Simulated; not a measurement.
# BFBr, BLYP: a self-consistent calculation at fixed positions

Program: an electronic-structure code (development build), plane waves with its own PAW datasets. The system is an isolated atom, molecule or cluster in a periodic box.

## Input

Lengths are in Å, energies in eV and positions fractional. Keys for the starting density, mixing and convergence are left out.

```yaml
crystal:
  lattice:
    - [9.999121, 0.0, 0.0]
    - [0.0, 11.55799, 0.0]
    - [0.0, 0.0, 10.110626]
  atoms:
    - { symbol: B, position: [0.547296937, 0.466892953, 0.447710419] }
    - { symbol: F, position: [0.536859331, 0.391645325, 0.552289581] }
    - { symbol: Br, position: [0.452703063, 0.608354675, 0.48694748] }
kpoints:
  mp_grid: { grid: [1, 1, 1], shift: [0.0, 0.0, 0.0] }
magnetization:
  spin_polarized: true
scf:
  occupations: { method: fermi_dirac }
hamiltonian:
  pseudopotentials: { kind: paw }
  xc: blyp
basis:
  ecutwfc: 420
```

## Result

- Free energy: -3761.3781 eV per cell, -1253.7927 eV per atom (its zero depends on the PAW datasets)
- Energy extrapolated to zero smearing: -3761.3781 eV per cell
- Valence electrons: 17
- k-points at the start of the run: 1
- Spin: collinear
- Total spin moment of the cell: about 1.0 μB

Electrons near each atom are the smooth valence density's integral over a sphere (radii in Å: B 1.15, F 0.96, Br 1.40). The spheres may overlap, only waves up to 11 Å⁻¹ are summed, and the values aren't ionic charges. The spin moments are the program's own, from other spheres that don't overlap.

| Atom | Electrons | Spin moment, μB |
|---|---|---|
| B 1 | 3.42 | 0.16 |
| F 2 | 6.76 | 0.04 |
| Br 3 | 6.14 | 0.06 |

Long-wave Fourier components of the smooth valence density, as its integral over the cell times exp(-iG·r), in electrons:

| h k l | d, Å | Re | Im |
|---|---|---|---|
| 0 1 0 | 11.558 | -13.2 | -0.78 |
| 0 0 1 | 10.111 | -15.5 | 0.83 |
| 1 0 0 | 9.999 | -15.4 | 0.49 |
| 0 1 1 | 7.610 | 13.5 | 0.19 |
| 0 1 -1 | 7.610 | 10.4 | 1.23 |
| 1 1 0 | 7.562 | 14.2 | 0.45 |
| 1 -1 0 | 7.562 | 9.72 | -1.49 |
| 1 0 1 | 7.109 | 13.7 | -1.30 |
| 1 0 -1 | 7.109 | 14.5 | 0.49 |
| 1 1 1 | 6.056 | -14.2 | 0.29 |
| 1 1 -1 | 6.056 | -11.7 | -1.20 |
| 1 -1 1 | 6.056 | -7.11 | 1.75 |
| 1 -1 -1 | 6.056 | -10.6 | 0.92 |
| 0 2 0 | 5.779 | 4.54 | 1.90 |

This state isn't known to be the ground state.
